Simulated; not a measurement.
# Cu2O4Cr2, r2SCAN +U: a self-consistent calculation at fixed positions

Program: an electronic-structure code (development build), plane waves with its own PAW datasets. The cell is strained, with displaced atoms. It was generated, and needn't be a real material.

## Input

Lengths are in Å, energies in eV and positions fractional. Keys for the starting density, mixing and convergence are left out.

```yaml
crystal:
  lattice:
    - [2.820755, -0.091921, -0.066885]
    - [-1.489983, 2.56217, -0.101186]
    - [-0.256384, -0.595896, 12.040935]
  atoms:
    - { symbol: Cu, position: [0.320483, 0.659784, 0.248657], spin: 1.0 }
    - { symbol: Cu, position: [0.659603, 0.325745, 0.751368], spin: -1.0 }
    - { symbol: O, position: [0.299692, 0.612091, 0.083629] }
    - { symbol: O, position: [0.639175, 0.332074, 0.595582] }
    - { symbol: O, position: [0.345151, 0.741291, 0.40809] }
    - { symbol: O, position: [0.707795, 0.441145, 0.904695] }
    - { symbol: Cr, position: [0.966748, 0.974892, 0.016939], spin: 3.0 }
    - { symbol: Cr, position: [0.011254, 0.073355, 0.509364], spin: -3.0 }
kpoints:
  mp_grid: { grid: [7, 7, 2], shift: [0.0, 0.5, 0.5] }
magnetization:
  spin_polarized: true
scf:
  occupations: { method: fermi_dirac }
hamiltonian:
  pseudopotentials: { kind: paw }
  xc: r2scan
  hubbard:
    projectors: all-electron-ortho-atomic
    sites: [{ species: Cr, l: d, u_eff: 4.13 }]
basis:
  ecutwfc: 500
```

## Result

- Free energy: -22297.8209 eV per cell, -2787.2276 eV per atom (its zero depends on the PAW datasets)
- Energy extrapolated to zero smearing: -22297.8204 eV per cell
- Valence electrons: 90
- k-points at the start of the run: 49
- Spin: collinear
- Total spin moment of the cell: about 0.0 μB

Electrons near each atom are the smooth valence density's integral over a sphere (radii in Å: Cu 1.40, O 0.95, Cr 1.40). The spheres may overlap, only waves up to 11 Å⁻¹ are summed, and the values aren't ionic charges. The spin moments are the program's own, from other spheres that don't overlap.

| Atom | Electrons | Spin moment, μB |
|---|---|---|
| Cu 1 | 18.60 | 0.01 |
| Cu 2 | 18.87 | 0.00 |
| O 3 | 5.98 | -0.01 |
| O 4 | 5.90 | 0.01 |
| O 5 | 5.77 | 0.03 |
| O 6 | 5.78 | 0.00 |
| Cr 7 | 14.88 | 2.18 |
| Cr 8 | 14.37 | -2.27 |

Long-wave Fourier components of the smooth valence density, as the integral over the cell of the density times exp(-iG·r), in electrons:

| h k l | d, Å | Re | Im |
|---|---|---|---|
| 0 0 1 | 11.980 | 0.43 | -0.13 |
| 0 0 2 | 5.990 | -1.76 | -3.64 |
| 0 0 3 | 3.994 | -0.38 | -1.66 |
| 0 0 4 | 2.995 | 34.5 | -6.46 |
| 1 -1 0 | 2.527 | -4.41 | 1.75 |
| 0 1 -1 | 2.502 | -32.7 | 6.45 |
| 0 1 0 | 2.502 | -6.66 | -1.29 |
| 1 -1 1 | 2.477 | 32.3 | -0.27 |
| 1 -1 -1 | 2.468 | -27.1 | -3.06 |
| 0 1 -2 | 2.400 | 26.9 | 1.05 |
| 0 1 1 | 2.399 | 25.5 | 4.47 |
| 0 0 5 | 2.396 | 0.70 | -3.45 |
| 1 0 0 | 2.385 | -3.60 | 0.10 |
| 1 0 -1 | 2.381 | 31.1 | 4.18 |

This state isn't known to be the ground state.
